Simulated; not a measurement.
# Ca2Sb2Cu2, HSE06: a self-consistent calculation at fixed positions

Program: an electronic-structure code (development build), plane waves with its own PAW datasets. The cell is strained, with displaced atoms. It was generated, and needn't be a real material.

## Input

Lengths are in Å, energies in eV and positions fractional. Keys for the starting density, mixing and convergence are left out.

```yaml
crystal:
  lattice:
    - [4.436751, 0.00555, 0.082324]
    - [-2.213569, 3.780461, -0.123072]
    - [0.150665, -0.1731, 7.972144]
  atoms:
    - { symbol: Ca, position: [0.027762, 0.995117, 0.99587], spin: 0.0 }
    - { symbol: Ca, position: [0.024599, 0.046747, 0.498826], spin: 0.0 }
    - { symbol: Sb, position: [0.313179, 0.646793, 0.759022], spin: 0.0 }
    - { symbol: Sb, position: [0.649399, 0.366896, 0.229469], spin: 0.0 }
    - { symbol: Cu, position: [0.323289, 0.714034, 0.261081], spin: 1.0 }
    - { symbol: Cu, position: [0.712597, 0.384657, 0.757669], spin: 1.0 }
kpoints:
  mp_grid: { grid: [3, 3, 1], shift: [0, 0, 0] }
magnetization:
  spin_polarized: true
scf:
  occupations: { method: cold, width: 0.0232 }
hamiltonian:
  pseudopotentials: { kind: paw }
  xc: hse06
basis:
  ecutwfc: 420
```

## Result

The hybrid ran on the mesh above. Its free energy and density were then corrected to a 5×5×3 mesh, by adding the change that a PBE run showed between the two meshes.

- Free energy: -29865.2563 eV per cell, -4977.5427 eV per atom (its zero depends on the PAW datasets)
- Valence electrons: 88
- k-points at the start of the run: 5
- Spin: collinear, with every site's spin moment under 0.01 μB

Electrons near each atom are the smooth valence density's integral over a sphere (radii in Å: Ca 1.40, Sb 1.40, Cu 1.40). The spheres may overlap, only waves up to 11 Å⁻¹ are summed, and the values aren't ionic charges.

| Atom | Electrons |
|---|---|
| Ca 1 | 8.45 |
| Ca 2 | 8.39 |
| Sb 3 | 13.44 |
| Sb 4 | 13.40 |
| Cu 5 | 18.67 |
| Cu 6 | 18.74 |

Long-wave Fourier components of the smooth valence density, as the integral over the cell of the density times exp(-iG·r), in electrons:

| h k l | d, Å | Re | Im |
|---|---|---|---|
| 0 0 1 | 7.962 | 2.18 | 0.28 |
| 0 0 2 | 3.981 | -40.0 | 2.73 |
| 1 0 0 | 3.831 | -8.22 | -2.25 |
| 1 -1 0 | 3.819 | -14.4 | -5.65 |
| 0 1 0 | 3.780 | -16.2 | 3.87 |
| 1 -1 1 | 3.518 | 4.91 | -2.55 |
| 0 1 -1 | 3.474 | -11.3 | 7.37 |
| 1 0 1 | 3.467 | -12.4 | 7.49 |
| 1 0 -1 | 3.438 | 11.0 | -3.30 |
| 1 -1 -1 | 3.373 | -5.39 | -5.99 |
| 0 1 1 | 3.359 | 8.89 | -7.40 |
| 1 -1 2 | 2.834 | 31.0 | 2.09 |
| 0 1 -2 | 2.803 | 37.8 | -6.09 |
| 1 0 2 | 2.775 | 30.7 | -1.63 |

This state isn't known to be the ground state.
